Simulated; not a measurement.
# Te6Rb2Hf2Ag2, PBE: a self-consistent calculation at fixed positions

Program: an electronic-structure code (development build), plane waves with its own PAW datasets. The cell is strained, with displaced atoms. It was generated, and needn't be a real material.

## Input

Lengths are in Å, energies in eV and positions fractional. Keys for the starting density, mixing and convergence are left out.

```yaml
crystal:
  lattice:
    - [9.273483, 0.097055, 0.012768]
    - [0.045487, 4.204135, -0.066247]
    - [-4.088361, -0.201857, 9.984316]
  atoms:
    - { symbol: Te, position: [0.103741, 0.732359, 0.870871] }
    - { symbol: Te, position: [0.897801, 0.223348, 0.129528] }
    - { symbol: Rb, position: [0.755724, 0.237878, 0.71013] }
    - { symbol: Rb, position: [0.242866, 0.780235, 0.281849] }
    - { symbol: Te, position: [0.441119, 0.239941, 0.120691] }
    - { symbol: Te, position: [0.554757, 0.732814, 0.870032] }
    - { symbol: Hf, position: [0.691029, 0.746988, 0.163427] }
    - { symbol: Hf, position: [0.31056, 0.248021, 0.82596] }
    - { symbol: Te, position: [0.734746, 0.76525, 0.429904] }
    - { symbol: Te, position: [0.262631, 0.245854, 0.561485] }
    - { symbol: Ag, position: [0.092546, 0.78393, 0.610193] }
    - { symbol: Ag, position: [0.931278, 0.248326, 0.391988] }
kpoints:
  mp_grid: { grid: [2, 4, 2], shift: [0.0, 0.5, 0.0] }
magnetization:
  spin_polarized: false
scf:
  occupations: { method: fermi_dirac }
  lower_state_search: "off"
hamiltonian:
  pseudopotentials: { kind: paw }
  xc: pbe
basis:
  ecutwfc: 420
```

## Result

- Free energy: -95047.2242 eV per cell, -7920.6020 eV per atom (its zero depends on the PAW datasets)
- Energy extrapolated to zero smearing: -95047.2208 eV per cell
- Valence electrons: 204
- k-points at the start of the run: 8
- Spin: not polarised

Electrons near each atom are the smooth valence density's integral over a sphere (radii in Å: Te 1.40, Rb 1.40, Hf 1.40, Ag 1.40). The spheres may overlap, only waves up to 11 Å⁻¹ are summed, and the values aren't ionic charges.

| Atom | Electrons |
|---|---|
| Te 1 | 14.15 |
| Te 2 | 14.19 |
| Rb 3 | 7.46 |
| Rb 4 | 7.47 |
| Te 5 | 14.19 |
| Te 6 | 14.21 |
| Hf 7 | 23.78 |
| Hf 8 | 23.80 |
| Te 9 | 14.19 |
| Te 10 | 14.24 |
| Ag 11 | 18.07 |
| Ag 12 | 18.05 |

Long-wave Fourier components of the smooth valence density, as its integral over the cell times exp(-iG·r), in electrons:

| h k l | d, Å | Re | Im |
|---|---|---|---|
| 0 0 1 | 9.986 | 6.88 | 0.75 |
| 1 0 0 | 8.586 | 7.31 | -2.74 |
| 1 0 -1 | 8.223 | -86.4 | 4.25 |
| 1 0 1 | 5.556 | 17.8 | 0.66 |
| 1 0 -2 | 5.265 | -1.55 | -0.29 |
| 0 0 2 | 4.993 | -12.1 | -1.23 |
| 2 0 -1 | 4.628 | -2.32 | 3.61 |
| 2 0 0 | 4.293 | -24.9 | -2.20 |
| 0 1 0 | 4.202 | 6.38 | -0.45 |
| 2 0 -2 | 4.111 | 19.5 | -5.86 |
| 0 1 -1 | 3.918 | -7.50 | 3.96 |
| 0 1 1 | 3.830 | -0.66 | -0.53 |
| 1 1 -1 | 3.793 | 18.0 | 0.42 |
| 1 1 0 | 3.786 | -25.3 | -2.16 |

This state isn't known to be the ground state.
